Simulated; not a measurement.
# Ga4SrBaO8, r2SCAN: a self-consistent calculation at fixed positions

Program: an electronic-structure code (development build), plane waves with its own PAW datasets. The cell is a known structure type with other elements put in, at an estimated volume. It was generated, and needn't be a real material.

## Input

Lengths are in Å, energies in eV and positions fractional. Keys for the starting density, mixing and convergence are left out.

```yaml
crystal:
  lattice:
    - [0.0, 0.0, 5.143439]
    - [4.112708, -4.588534, 2.571719]
    - [4.112708, 4.588534, -2.571719]
  atoms:
    - { symbol: Ga, position: [0.6284, 0.1244, 0.4588] }
    - { symbol: Ga, position: [0.294, 0.8756, 0.5412] }
    - { symbol: Ga, position: [0.6284, 0.5412, 0.8756] }
    - { symbol: Ga, position: [0.294, 0.4588, 0.1244] }
    - { symbol: Sr, position: [0.9339, 0.5, 0.5] }
    - { symbol: Ba, position: [0.0, 0.0, 0.0] }
    - { symbol: O, position: [0.2746, 0.1245, 0.4633] }
    - { symbol: O, position: [0.9358, 0.8755, 0.5367] }
    - { symbol: O, position: [0.2746, 0.5367, 0.8755] }
    - { symbol: O, position: [0.9358, 0.4633, 0.1245] }
    - { symbol: O, position: [0.4086, 0.6704, 0.3296] }
    - { symbol: O, position: [0.7494, 0.3296, 0.6704] }
    - { symbol: O, position: [0.581, 0.1872, 0.1872] }
    - { symbol: O, position: [0.581, 0.8128, 0.8128] }
kpoints:
  mp_grid: { grid: [4, 3, 3], shift: [0.5, 0.0, 0.0] }
magnetization:
  spin_polarized: false
scf:
  occupations: { method: fermi_dirac }
  lower_state_search: "off"
hamiltonian:
  pseudopotentials: { kind: paw }
  xc: r2scan
basis:
  ecutwfc: 500
```

## Result

- Free energy: -29242.7435 eV per cell, -2088.7674 eV per atom (its zero depends on the PAW datasets)
- Energy extrapolated to zero smearing: -29242.7435 eV per cell
- Valence electrons: 120
- k-points at the start of the run: 12
- Spin: not polarised

Electrons near each atom are the smooth valence density's integral over a sphere (radii in Å: Ga 1.40, Sr 1.40, Ba 1.40, O 0.95). The spheres may overlap, only waves up to 11 Å⁻¹ are summed, and the values aren't ionic charges.

| Atom | Electrons |
|---|---|
| Ga 1 | 13.52 |
| Ga 2 | 13.52 |
| Ga 3 | 13.52 |
| Ga 4 | 13.52 |
| Sr 5 | 8.20 |
| Ba 6 | 7.36 |
| O 7 | 5.81 |
| O 8 | 5.81 |
| O 9 | 5.81 |
| O 10 | 5.81 |
| O 11 | 5.82 |
| O 12 | 5.82 |
| O 13 | 5.76 |
| O 14 | 5.76 |

Long-wave Fourier components of the smooth valence density, as its integral over the cell times exp(-iG·r), in electrons:

| h k l | d, Å | Re | Im |
|---|---|---|---|
| 0 0 1 | 6.125 | -10.6 | 0.00 |
| 0 1 0 | 6.125 | -10.6 | 0.00 |
| 0 1 -1 | 4.588 | -15.3 | 0.00 |
| 1 1 -1 | 4.487 | -14.1 | -1.02 |
| 1 0 0 | 4.487 | -14.1 | -1.02 |
| 1 0 -1 | 4.361 | 11.4 | 0.38 |
| 1 1 0 | 4.361 | 11.4 | 0.38 |
| 0 1 1 | 4.113 | -38.8 | 0.00 |
| 1 1 -2 | 3.161 | -11.0 | -0.70 |
| 1 0 1 | 3.161 | -11.0 | -0.70 |
| 1 2 -1 | 3.161 | -11.0 | -0.70 |
| 1 -1 0 | 3.161 | -11.0 | -0.70 |
| 0 0 2 | 3.063 | 21.0 | 0.00 |
| 0 2 0 | 3.063 | 21.0 | 0.00 |

This state isn't known to be the ground state.
